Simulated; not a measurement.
# Ge2Hf2Cl2, PBE: a self-consistent calculation at fixed positions

Program: an electronic-structure code (development build), plane waves with its own PAW datasets. The cell is a known structure type with other elements put in, then strained and with its atoms displaced. It was generated, and needn't be a real material.

## Input

Lengths are in Å, energies in eV and positions fractional. Keys for the starting density, mixing and convergence are left out.

```yaml
crystal:
  lattice:
    - [3.708235, 0.026764, -0.040205]
    - [0.026764, 3.714753, 0.118382]
    - [-0.088429, 0.260376, 8.475774]
  atoms:
    - { symbol: Ge, position: [0.96575, 0.036865, 0.993489] }
    - { symbol: Ge, position: [0.484028, 0.52825, 0.006851] }
    - { symbol: Hf, position: [0.968202, 0.438815, 0.217253] }
    - { symbol: Hf, position: [0.576357, 0.971381, 0.744002] }
    - { symbol: Cl, position: [0.052636, 0.556011, 0.632358] }
    - { symbol: Cl, position: [0.539231, 0.861491, 0.389815] }
kpoints:
  mp_grid: { grid: [5, 5, 2], shift: [0.5, 0.0, 0.0] }
magnetization:
  spin_polarized: false
scf:
  occupations: { method: fermi_dirac }
  lower_state_search: "off"
hamiltonian:
  pseudopotentials: { kind: paw }
  xc: pbe
basis:
  ecutwfc: 420
```

## Result

- Free energy: -42193.9785 eV per cell, -7032.3297 eV per atom (its zero depends on the PAW datasets)
- Energy extrapolated to zero smearing: -42193.9211 eV per cell
- Valence electrons: 94
- k-points at the start of the run: 26
- Spin: not polarised

Electrons near each atom are the smooth valence density's integral over a sphere (radii in Å: Ge 1.40, Hf 1.40, Cl 1.28). The spheres may overlap, only waves up to 11 Å⁻¹ are summed, and the values aren't ionic charges.

| Atom | Electrons |
|---|---|
| Ge 1 | 13.46 |
| Ge 2 | 13.44 |
| Hf 3 | 24.12 |
| Hf 4 | 23.99 |
| Cl 5 | 6.30 |
| Cl 6 | 6.23 |

Long-wave Fourier components of the smooth valence density, as its integral over the cell times exp(-iG·r), in electrons:

| h k l | d, Å | Re | Im |
|---|---|---|---|
| 0 0 1 | 8.462 | 21.4 | 1.09 |
| 0 0 2 | 4.231 | -16.5 | -9.99 |
| 0 1 0 | 3.709 | -0.34 | 0.62 |
| 1 0 0 | 3.707 | 1.55 | 13.9 |
| 0 1 1 | 3.478 | -13.1 | 26.5 |
| 1 0 -1 | 3.423 | 8.23 | 30.2 |
| 1 0 1 | 3.369 | 1.15 | -26.4 |
| 0 1 -1 | 3.321 | 5.22 | -36.8 |
| 0 1 2 | 2.880 | -5.08 | 14.5 |
| 0 0 3 | 2.821 | 14.3 | -4.02 |
| 1 0 -2 | 2.819 | -1.02 | 0.70 |
| 1 0 2 | 2.758 | -1.29 | -19.0 |
| 0 1 -2 | 2.706 | 1.54 | -8.63 |
| 1 1 0 | 2.643 | -14.9 | -4.82 |

This state isn't known to be the ground state.
